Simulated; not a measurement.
# Pb2O7N2I2, PBE: a self-consistent calculation at fixed positions

Program: an electronic-structure code (development build), plane waves with its own PAW datasets. The cell is a known structure type with other elements put in, at an estimated volume. It was generated, and needn't be a real material.

## Input

Lengths are in Å, energies in eV and positions fractional. Keys for the starting density, mixing and convergence are left out.

```yaml
crystal:
  lattice:
    - [-5.748903, 0.0, 0.0]
    - [0.0, 0.0, 5.457142]
    - [0.0, 8.370747, 2.728571]
  atoms:
    - { symbol: Pb, position: [0.0, 0.11948, 0.75804] }
    - { symbol: Pb, position: [0.0, 0.87752, 0.24196] }
    - { symbol: O, position: [0.5, 0.2883, 0.7654] }
    - { symbol: O, position: [0.5, 0.0537, 0.2346] }
    - { symbol: O, position: [0.2881, 0.6774, 0.6252] }
    - { symbol: O, position: [0.7119, 0.3026, 0.3748] }
    - { symbol: O, position: [0.7119, 0.6774, 0.6252] }
    - { symbol: O, position: [0.2881, 0.3026, 0.3748] }
    - { symbol: "N", position: [0.5, 0.5503, 0.6754] }
    - { symbol: "N", position: [0.5, 0.2257, 0.3246] }
    - { symbol: I, position: [0.746, 0.768, 0.0] }
    - { symbol: I, position: [0.254, 0.768, 0.0] }
    - { symbol: O, position: [0.0, 0.282, 0.0] }
kpoints:
  mp_grid: { grid: [3, 4, 2], shift: [0.5, 0.0, 0.5] }
magnetization:
  spin_polarized: false
scf:
  occupations: { method: gaussian, width: 0.038 }
  lower_state_search: "off"
hamiltonian:
  pseudopotentials: { kind: paw }
  xc: pbe
basis:
  ecutwfc: 420
```

## Result

- Free energy: -43561.6432 eV per cell, -3350.8956 eV per atom (its zero depends on the PAW datasets)
- Energy extrapolated to zero smearing: -43561.6406 eV per cell
- Valence electrons: 114
- k-points at the start of the run: 8
- Spin: not polarised

Electrons near each atom are the smooth valence density's integral over a sphere (radii in Å: Pb 1.40, O 0.95, N 1.02, I 1.40). The spheres may overlap, only waves up to 11 Å⁻¹ are summed, and the values aren't ionic charges.

| Atom | Electrons |
|---|---|
| Pb 1 | 11.86 |
| Pb 2 | 11.86 |
| O 3 | 5.64 |
| O 4 | 5.64 |
| O 5 | 5.62 |
| O 6 | 5.62 |
| O 7 | 5.62 |
| O 8 | 5.62 |
| N 9 | 5.43 |
| N 10 | 5.43 |
| I 11 | 15.15 |
| I 12 | 15.15 |
| O 13 | 5.37 |

Long-wave Fourier components of the smooth valence density, as its integral over the cell times exp(-iG·r), in electrons:

| h k l | d, Å | Re | Im |
|---|---|---|---|
| 0 0 1 | 8.371 | 18.9 | 0.00 |
| 1 0 0 | 5.749 | 2.71 | 0.00 |
| 0 1 0 | 5.189 | 9.96 | 11.7 |
| 0 1 1 | 5.189 | 9.96 | 11.7 |
| 1 0 1 | 4.739 | 12.1 | 0.00 |
| 1 0 -1 | 4.739 | 12.1 | 0.00 |
| 0 0 2 | 4.185 | -3.14 | 0.00 |
| 0 1 2 | 3.902 | 10.8 | 29.9 |
| 0 1 -1 | 3.902 | 10.8 | 29.9 |
| 1 1 0 | 3.852 | 13.3 | 3.59 |
| 1 1 1 | 3.852 | 13.3 | 3.59 |
| 1 -1 0 | 3.852 | 13.3 | -3.59 |
| 1 -1 -1 | 3.852 | 13.3 | -3.59 |
| 1 0 2 | 3.384 | 0.71 | 0.00 |

This state isn't known to be the ground state.
